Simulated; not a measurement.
# TeCu, BLYP with spin-orbit coupling: a self-consistent calculation at fixed positions

Program: an electronic-structure code (development build), plane waves with its own PAW datasets. The cell is a crystal's, with a point defect. It was generated, and needn't be a real material.

## Input

Lengths are in Å, energies in eV and positions fractional. Keys for the starting density, mixing and convergence are left out.

```yaml
crystal:
  lattice:
    - [0.084817, 3.013584, 2.939957]
    - [2.982205, 0.047373, 2.977401]
    - [2.973381, 3.042203, 0.056197]
  atoms:
    - { symbol: Te, position: [0.021378, 0.971107, 0.994409] }
    - { symbol: Cu, position: [0.190099, 0.284027, 0.303266], spin: 1, spin_axis: [0.69891, 0.71509, 0.01321] }
kpoints:
  mp_grid: { grid: [5, 5, 5], shift: [0.0, 0.0, 0.0] }
magnetization:
  noncollinear: true
  spin_orbit: true
scf:
  occupations: { method: fermi_dirac, width: 0.1493 }
hamiltonian:
  pseudopotentials: { kind: paw_fr }
  xc: blyp
basis:
  ecutwfc: 420
```

## Result

- Free energy: -13634.4880 eV per cell, -6817.2440 eV per atom (its zero depends on the PAW datasets)
- Energy extrapolated to zero smearing: -13634.4397 eV per cell
- Valence electrons: 35
- k-points at the start of the run: 125
- Spin: spinor wavefunctions, with every site's spin moment under 0.01 μB

Electrons near each atom are the smooth valence density's integral over a sphere (radii in Å: Te 1.40, Cu 1.40). The spheres may overlap, only waves up to 11 Å⁻¹ are summed, and the values aren't ionic charges.

| Atom | Electrons |
|---|---|
| Te 1 | 14.21 |
| Cu 2 | 18.71 |

Long-wave Fourier components of the smooth valence density, as its integral over the cell times exp(-iG·r), in electrons:

| h k l | d, Å | Re | Im |
|---|---|---|---|
| 1 1 1 | 3.486 | 13.2 | 16.1 |
| 0 1 0 | 3.414 | 6.95 | -13.1 |
| 0 0 1 | 3.398 | 5.31 | -14.1 |
| 1 0 0 | 3.354 | 15.8 | -15.6 |
| 1 0 1 | 3.003 | -5.19 | -1.53 |
| 0 1 1 | 2.934 | -3.29 | 9.51 |
| 1 1 0 | 2.929 | -5.02 | -1.89 |
| 1 1 2 | 2.126 | 16.8 | -5.05 |
| 1 2 1 | 2.107 | 17.1 | -2.81 |
| 2 1 1 | 2.103 | 18.0 | 2.06 |
| 0 1 -1 | 2.091 | 17.9 | 2.33 |
| 1 -1 0 | 2.072 | 15.7 | 4.57 |
| 1 0 -1 | 2.041 | 14.8 | 6.51 |
| 2 1 2 | 1.824 | 3.87 | -10.5 |

This state isn't known to be the ground state.
